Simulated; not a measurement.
# Ba2BiYO6, PBE: a self-consistent calculation at fixed positions

Program: an electronic-structure code (development build), plane waves with its own PAW datasets. The cell is strained, with displaced atoms. It was generated, and needn't be a real material.

## Input

Lengths are in Å, energies in eV and positions fractional. Keys for the starting density, mixing and convergence are left out.

```yaml
crystal:
  lattice:
    - [-0.108071, 4.30316, 4.272233]
    - [4.224662, 0.013356, 4.150806]
    - [4.294806, 4.251877, -0.056788]
  atoms:
    - { symbol: Ba, position: [0.258925, 0.250201, 0.254564] }
    - { symbol: Ba, position: [0.755676, 0.756069, 0.759611] }
    - { symbol: Bi, position: [0.994279, 0.002932, 0.997223] }
    - { symbol: "Y", position: [0.496836, 0.499985, 0.495843] }
    - { symbol: O, position: [0.750276, 0.242524, 0.247424] }
    - { symbol: O, position: [0.243088, 0.748481, 0.261738] }
    - { symbol: O, position: [0.24354, 0.75659, 0.750635] }
    - { symbol: O, position: [0.738088, 0.259925, 0.753768] }
    - { symbol: O, position: [0.248032, 0.241792, 0.749015] }
    - { symbol: O, position: [0.758059, 0.757484, 0.237528] }
kpoints:
  mp_grid: { grid: [4, 4, 4], shift: [0.0, 0.5, 0.5] }
magnetization:
  spin_polarized: false
scf:
  occupations: { method: fermi_dirac }
  lower_state_search: "off"
hamiltonian:
  pseudopotentials: { kind: paw }
  xc: pbe
basis:
  ecutwfc: 420
```

## Result

- Free energy: -31557.7650 eV per cell, -3155.7765 eV per atom (its zero depends on the PAW datasets)
- Energy extrapolated to zero smearing: -31557.7650 eV per cell
- Valence electrons: 82
- k-points at the start of the run: 32
- Spin: not polarised

Electrons near each atom are the smooth valence density's integral over a sphere (radii in Å: Ba 1.40, Bi 1.40, Y 1.40, O 0.95). The spheres may overlap, only waves up to 11 Å⁻¹ are summed, and the values aren't ionic charges.

| Atom | Electrons |
|---|---|
| Ba 1 | 7.35 |
| Ba 2 | 7.35 |
| Bi 3 | 13.16 |
| Y 4 | 9.40 |
| O 5 | 5.68 |
| O 6 | 5.68 |
| O 7 | 5.67 |
| O 8 | 5.68 |
| O 9 | 5.69 |
| O 10 | 5.70 |

Long-wave Fourier components of the smooth valence density, as the integral over the cell of the density times exp(-iG·r), in electrons:

| h k l | d, Å | Re | Im |
|---|---|---|---|
| 1 0 0 | 5.043 | 3.57 | 0.23 |
| 0 0 1 | 4.963 | 3.71 | 0.01 |
| 1 1 1 | 4.877 | 3.76 | 0.08 |
| 0 1 0 | 4.856 | 4.11 | -0.19 |
| 0 1 1 | 4.311 | 17.1 | 0.49 |
| 1 0 1 | 4.270 | 17.1 | 2.31 |
| 1 1 0 | 4.237 | 17.1 | 1.83 |
| 1 0 -1 | 3.087 | 11.4 | 1.55 |
| 1 -1 0 | 3.047 | 11.1 | -0.80 |
| 2 1 1 | 3.030 | 10.9 | -0.19 |
| 1 1 2 | 3.021 | 10.8 | 0.63 |
| 0 1 -1 | 2.986 | 10.8 | -0.12 |
| 1 2 1 | 2.961 | 10.6 | -1.41 |
| 1 -1 -1 | 2.633 | 1.75 | 0.23 |

This state isn't known to be the ground state.
